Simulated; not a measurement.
# S4RuMo2, PBE +U with spin-orbit coupling: a self-consistent calculation at fixed positions

Program: an electronic-structure code (development build), plane waves with its own PAW datasets. The cell is a known structure type with other elements put in, at an estimated volume. It was generated, and needn't be a real material.

## Input

Lengths are in Å, energies in eV and positions fractional. Keys for the starting density, mixing and convergence are left out.

```yaml
crystal:
  lattice:
    - [0.0, 3.264658, 0.0]
    - [6.001684, 0.0, 0.0]
    - [-2.701988, 1.632329, -5.879087]
  atoms:
    - { symbol: S, position: [0.3675, 0.9726, 0.265] }
    - { symbol: S, position: [0.6325, 0.0274, 0.735] }
    - { symbol: Ru, position: [0.0, 0.0, 0.0], spin: 2, spin_axis: [-0.40491, 0.24462, -0.88103] }
    - { symbol: S, position: [0.8938, 0.4493, 0.2124] }
    - { symbol: S, position: [0.1062, 0.5507, 0.7876] }
    - { symbol: Mo, position: [0.2561, 0.6904, 0.4878], spin: 2, spin_axis: [-0.40491, 0.24462, -0.88103] }
    - { symbol: Mo, position: [0.7439, 0.3096, 0.5122], spin: 2, spin_axis: [-0.40491, 0.24462, -0.88103] }
kpoints:
  mp_grid: { grid: [6, 4, 3], shift: [0.5, 0.0, 0.0] }
magnetization:
  noncollinear: true
  spin_orbit: true
scf:
  occupations: { method: fermi_dirac }
hamiltonian:
  pseudopotentials: { kind: paw_fr }
  xc: pbe
  hubbard:
    projectors: all-electron-ortho-atomic
    sites: [{ species: Ru, l: d, u_eff: 2.2 }]
basis:
  ecutwfc: 420
```

## Result

- Free energy: -19405.2679 eV per cell, -2772.1811 eV per atom (its zero depends on the PAW datasets)
- Energy extrapolated to zero smearing: -19405.2186 eV per cell
- Valence electrons: 68
- k-points at the start of the run: 36
- Spin: spinor wavefunctions
- Total spin moment of the cell: about (0.0, 0.0, 0.0) μB

Electrons near each atom are the smooth valence density's integral over a sphere (radii in Å: S 1.32, Ru 1.40, Mo 1.40). The spheres may overlap, only waves up to 11 Å⁻¹ are summed, and the values aren't ionic charges. The spin moments are the program's own, under a smooth weight round each atom that overlaps its neighbours', so an atom can show some of a neighbour's spin and they needn't add up to the total.

| Atom | Electrons | Spin moment (x, y, z), μB |
|---|---|---|
| S 1 | 5.51 | 0.00, 0.00, 0.00 |
| S 2 | 5.51 | 0.00, 0.00, 0.00 |
| Ru 3 | 15.32 | 0.00, 0.00, -0.01 |
| S 4 | 5.57 | 0.00, 0.00, 0.00 |
| S 5 | 5.57 | 0.00, 0.00, 0.00 |
| Mo 6 | 12.77 | 0.00, 0.00, 0.00 |
| Mo 7 | 12.77 | 0.00, 0.00, 0.00 |

Eigenvalues of the Hubbard occupation matrices (spin and orbital together):

- Ru 3 4d: 0.46 0.46 0.53 0.53 0.82 0.82 0.93 0.93 0.94 0.94

Long-wave Fourier components of the smooth valence density, as its integral over the cell times exp(-iG·r), in electrons:

| h k l | d, Å | Re | Im |
|---|---|---|---|
| 0 0 1 | 5.879 | -8.18 | 0.00 |
| 0 1 0 | 5.453 | 5.45 | 0.00 |
| 0 1 -1 | 5.234 | 18.4 | 0.00 |
| 0 1 1 | 3.359 | 15.4 | 0.00 |
| 0 1 -2 | 3.207 | 6.86 | 0.00 |
| 1 0 0 | 3.146 | 10.0 | 0.00 |
| 1 0 1 | 3.146 | 10.0 | 0.00 |
| 0 2 -1 | 2.997 | 17.3 | 0.00 |
| 0 0 2 | 2.939 | 15.0 | 0.00 |
| 1 1 0 | 2.867 | 17.9 | 0.00 |
| 1 -1 1 | 2.867 | 17.9 | 0.00 |
| 0 2 0 | 2.727 | 6.37 | 0.00 |
| 0 2 -2 | 2.617 | -9.57 | 0.00 |
| 1 1 1 | 2.602 | -10.2 | 0.00 |

This state isn't known to be the ground state.
